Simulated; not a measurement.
# O3PbTi, a composed functional: a self-consistent calculation at fixed positions

Program: an electronic-structure code (development build), plane waves with its own PAW datasets. The cell is strained, with displaced atoms. It was generated, and needn't be a real material.

## Input

Lengths are in Å, energies in eV and positions fractional. Keys for the starting density, mixing and convergence are left out.

```yaml
crystal:
  lattice:
    - [3.99799382, 4.958e-05, 0.00080733]
    - [4.958e-05, 3.99574074, 0.00019729]
    - [0.00085508, 0.00020896, 4.23429215]
  atoms:
    - { symbol: O, position: [0.49732322, 0.9864664, 0.62481477] }
    - { symbol: O, position: [0.99300915, 0.49627475, 0.6350723] }
    - { symbol: O, position: [0.48833436, 0.50694987, 0.11387745] }
    - { symbol: Pb, position: [0.00987794, 0.0205415, 0.99041113] }
    - { symbol: Ti, position: [0.49897784, 0.48776503, 0.52231911] }
kpoints:
  mp_grid: { grid: [5, 5, 4], shift: [0.0, 0.5, 0.0] }
magnetization:
  spin_polarized: false
scf:
  occupations: { method: fermi_dirac }
  lower_state_search: "off"
hamiltonian:
  pseudopotentials: { kind: paw }
  xc:
    exchange: { pbe: { weight: 1.0, kappa: 1.044, mu: 0.1406 } }
    correlation: pbe
basis:
  ecutwfc: 420
```

## Result

- Free energy: -15936.9827 eV per cell, -3187.3965 eV per atom (its zero depends on the PAW datasets)
- Energy extrapolated to zero smearing: -15936.9827 eV per cell
- Valence electrons: 44
- k-points at the start of the run: 51
- Spin: not polarised

Electrons near each atom are the smooth valence density's integral over a sphere (radii in Å: O 0.95, Pb 1.40, Ti 1.40). The spheres may overlap, only waves up to 11 Å⁻¹ are summed, and the values aren't ionic charges.

| Atom | Electrons |
|---|---|
| O 1 | 5.64 |
| O 2 | 5.64 |
| O 3 | 5.67 |
| Pb 4 | 11.82 |
| Ti 5 | 11.81 |

Long-wave Fourier components of the smooth valence density, as the integral over the cell of the density times exp(-iG·r), in electrons:

| h k l | d, Å | Re | Im |
|---|---|---|---|
| 0 0 1 | 4.234 | -2.27 | 5.98 |
| 1 0 0 | 3.998 | -4.33 | -0.87 |
| 0 1 0 | 3.996 | -4.38 | -1.32 |
| 1 0 1 | 2.908 | 10.7 | 1.80 |
| 1 0 -1 | 2.906 | 11.3 | -3.22 |
| 0 1 1 | 2.906 | 10.6 | 1.68 |
| 0 1 -1 | 2.906 | 10.5 | -2.56 |
| 1 1 0 | 2.826 | 9.37 | -1.35 |
| 1 -1 0 | 2.826 | 9.44 | 0.69 |
| 1 1 1 | 2.351 | 8.03 | -7.67 |
| 1 -1 1 | 2.351 | 7.78 | -5.69 |
| 1 -1 -1 | 2.350 | 7.38 | 7.62 |
| 1 1 -1 | 2.350 | 6.98 | 5.64 |
| 0 0 2 | 2.117 | 9.61 | -10.6 |

This state isn't known to be the ground state.
